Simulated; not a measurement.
# Cu6S4K2, PBE: a self-consistent calculation at fixed positions

Program: an electronic-structure code (development build), plane waves with its own PAW datasets. The cell is strained, with displaced atoms. It was generated, and needn't be a real material.

## Input

Lengths are in Å, energies in eV and positions fractional. Keys for the starting density, mixing and convergence are left out.

```yaml
crystal:
  lattice:
    - [0.070592, 3.810058, -0.003948]
    - [7.383717, -1.772889, 0.283374]
    - [2.991067, 0.065872, -7.08902]
  atoms:
    - { symbol: Cu, position: [0.012101, 0.151306, 0.593871] }
    - { symbol: Cu, position: [0.888957, 0.876095, 0.447756] }
    - { symbol: S, position: [0.232776, 0.384731, 0.32747] }
    - { symbol: S, position: [0.859373, 0.622162, 0.710336] }
    - { symbol: Cu, position: [0.727635, 0.372223, 0.579568] }
    - { symbol: Cu, position: [0.222804, 0.643368, 0.445214] }
    - { symbol: K, position: [0.154998, 0.285406, 0.934333] }
    - { symbol: K, position: [0.86484, 0.773576, 0.045705] }
    - { symbol: Cu, position: [0.56211, 0.217975, 0.340729] }
    - { symbol: Cu, position: [0.405072, 0.836217, 0.63864] }
    - { symbol: S, position: [0.528781, 0.021399, 0.769171] }
    - { symbol: S, position: [0.447234, 0.966106, 0.234871] }
kpoints:
  mp_grid: { grid: [5, 3, 3], shift: [0.0, 0.0, 0.0] }
magnetization:
  spin_polarized: false
scf:
  occupations: { method: fermi_dirac }
  lower_state_search: "off"
hamiltonian:
  pseudopotentials: { kind: paw }
  xc: pbe
basis:
  ecutwfc: 420
```

## Result

- Free energy: -46437.8164 eV per cell, -3869.8180 eV per atom (its zero depends on the PAW datasets)
- Energy extrapolated to zero smearing: -46437.8157 eV per cell
- Valence electrons: 156
- k-points at the start of the run: 23
- Spin: not polarised

Electrons near each atom are the smooth valence density's integral over a sphere (radii in Å: Cu 1.40, S 1.32, K 1.40). The spheres may overlap, only waves up to 11 Å⁻¹ are summed, and the values aren't ionic charges.

| Atom | Electrons |
|---|---|
| Cu 1 | 19.18 |
| Cu 2 | 18.92 |
| S 3 | 5.77 |
| S 4 | 5.51 |
| Cu 5 | 18.79 |
| Cu 6 | 18.71 |
| K 7 | 7.89 |
| K 8 | 7.89 |
| Cu 9 | 19.12 |
| Cu 10 | 19.29 |
| S 11 | 5.83 |
| S 12 | 5.43 |

Long-wave Fourier components of the smooth valence density, as the integral over the cell of the density times exp(-iG·r), in electrons:

| h k l | d, Å | Re | Im |
|---|---|---|---|
| 0 0 1 | 7.197 | -73.9 | 6.75 |
| 0 1 0 | 6.942 | 14.5 | -2.36 |
| 0 1 1 | 6.212 | -6.70 | 1.41 |
| 0 1 -1 | 4.295 | -1.43 | -3.28 |
| 0 1 2 | 3.788 | -4.87 | 5.36 |
| 1 0 0 | 3.703 | 3.71 | 4.46 |
| 0 2 1 | 3.676 | 3.81 | -0.29 |
| 1 -1 0 | 3.643 | -16.5 | -0.30 |
| 0 0 2 | 3.599 | 26.8 | -6.88 |
| 0 2 0 | 3.471 | -34.1 | 13.5 |
| 1 0 1 | 3.433 | -4.39 | 2.37 |
| 1 -1 -1 | 3.373 | 30.2 | 2.34 |
| 1 0 -1 | 3.169 | -3.07 | -10.9 |
| 1 -1 1 | 3.140 | 5.69 | -5.66 |

This state isn't known to be the ground state.
